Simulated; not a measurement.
# CaC, a composed functional: a self-consistent calculation at fixed positions

Program: an electronic-structure code (development build), plane waves with its own PAW datasets. The cell is a known structure type with other elements put in, then strained and with its atoms displaced. It was generated, and needn't be a real material.

## Input

Lengths are in Å, energies in eV and positions fractional. Keys for the starting density, mixing and convergence are left out.

```yaml
crystal:
  lattice:
    - [1.607259, 2.818279, 0.014952]
    - [-1.618907, 2.825004, -0.00101]
    - [0.015581, 0.007857, 3.131272]
  atoms:
    - { symbol: Ca, position: [0.022768, 0.99703, 0.012826] }
    - { symbol: C, position: [0.642839, 0.670834, 0.526608] }
kpoints:
  mp_grid: { grid: [4, 4, 4], shift: [0, 0, 0] }
magnetization:
  spin_polarized: false
scf:
  occupations: { method: gaussian, width: 0.0122 }
hamiltonian:
  pseudopotentials: { kind: paw }
  xc:
    exchange: pbe
    correlation: pbe
    exx: { coeff: 0.115, omega: 0.125 }
basis:
  ecutwfc: 420
```

## Result

The hybrid ran on the mesh above. Its free energy and density were then corrected to a 6×6×6 mesh, by adding the change that a PBE run showed between the two meshes.

- Free energy: -2064.7543 eV per cell, -1032.3772 eV per atom (its zero depends on the PAW datasets)
- Valence electrons: 14
- k-points at the start of the run: 36
- Spin: not polarised

Electrons near each atom are the smooth valence density's integral over a sphere (radii in Å: Ca 1.40, C 1.06). The spheres may overlap, only waves up to 11 Å⁻¹ are summed, and the values aren't ionic charges.

| Atom | Electrons |
|---|---|
| Ca 1 | 8.90 |
| C 2 | 3.47 |

Long-wave Fourier components of the smooth valence density, as its integral over the cell times exp(-iG·r), in electrons:

| h k l | d, Å | Re | Im |
|---|---|---|---|
| 0 0 1 | 3.131 | 3.40 | -0.06 |
| 1 1 0 | 2.822 | 4.48 | -2.76 |
| 0 1 0 | 2.806 | 4.31 | 2.07 |
| 1 0 0 | 2.796 | 3.91 | 0.97 |
| 1 1 1 | 2.101 | 4.47 | 0.20 |
| 1 0 1 | 2.097 | 4.40 | -1.84 |
| 0 1 -1 | 2.096 | 4.61 | -0.52 |
| 1 1 -1 | 2.091 | 4.14 | 0.99 |
| 0 1 1 | 2.083 | 4.23 | -1.34 |
| 1 0 -1 | 2.074 | 4.72 | -0.93 |
| 1 2 0 | 1.628 | 3.09 | -0.19 |
| 2 1 0 | 1.622 | 2.94 | -0.45 |
| 1 -1 0 | 1.613 | 2.93 | -0.26 |
| 0 0 2 | 1.566 | 2.56 | -0.49 |

This state isn't known to be the ground state.
